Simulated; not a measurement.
# Ho2C2, PBE: a self-consistent calculation at fixed positions

Program: an electronic-structure code (development build), plane waves with its own PAW datasets. The cell is disordered. It was generated, and needn't be a real material.

## Input

Lengths are in Å, energies in eV and positions fractional. Keys for the starting density, mixing and convergence are left out.

```yaml
crystal:
  lattice:
    - [3.927377, -0.009439, 0.194101]
    - [-0.2546, 4.436126, -0.839633]
    - [-0.082903, 0.007426, 3.17466]
  atoms:
    - { symbol: Ho, position: [0.798138, 0.128726, 0.376012] }
    - { symbol: Ho, position: [0.271612, 0.793851, 0.787255] }
    - { symbol: C, position: [0.508727, 0.382575, 0.940163] }
    - { symbol: C, position: [0.770788, 0.635464, 0.451194] }
kpoints:
  mp_grid: { grid: [5, 4, 6], shift: [0.0, 0.0, 0.0] }
magnetization:
  spin_polarized: false
scf:
  occupations: { method: fermi_dirac }
  lower_state_search: "off"
hamiltonian:
  pseudopotentials: { kind: paw }
  xc: pbe
basis:
  ecutwfc: 420
```

## Result

- Free energy: -23132.1421 eV per cell, -5783.0355 eV per atom (its zero depends on the PAW datasets)
- Energy extrapolated to zero smearing: -23131.6628 eV per cell
- Valence electrons: 50
- k-points at the start of the run: 62
- Spin: not polarised

Electrons near each atom are the smooth valence density's integral over a sphere (radii in Å: Ho 1.40, C 1.06). The spheres may overlap, only waves up to 11 Å⁻¹ are summed, and the values aren't ionic charges.

| Atom | Electrons |
|---|---|
| Ho 1 | 19.56 |
| Ho 2 | 19.47 |
| C 3 | 3.59 |
| C 4 | 3.70 |

Long-wave Fourier components of the smooth valence density, as its integral over the cell times exp(-iG·r), in electrons:

| h k l | d, Å | Re | Im |
|---|---|---|---|
| 0 1 0 | 4.437 | 11.7 | 4.26 |
| 1 0 0 | 3.923 | 0.01 | 2.57 |
| 0 0 1 | 3.123 | -6.82 | 3.99 |
| 1 -1 0 | 3.038 | -17.1 | 6.62 |
| 1 1 0 | 2.849 | 23.6 | 0.91 |
| 0 1 -1 | 2.803 | 12.0 | 9.55 |
| 1 0 1 | 2.457 | 14.7 | -17.0 |
| 1 0 -1 | 2.430 | -24.0 | -7.38 |
| 0 1 1 | 2.361 | -20.3 | 3.30 |
| 1 -1 1 | 2.338 | 9.63 | -13.9 |
| 1 1 -1 | 2.228 | -8.98 | -6.24 |
| 0 2 0 | 2.219 | -9.58 | -4.89 |
| 1 -1 -1 | 2.046 | -6.29 | -0.31 |
| 1 1 1 | 2.000 | 3.99 | 0.58 |

This state isn't known to be the ground state.
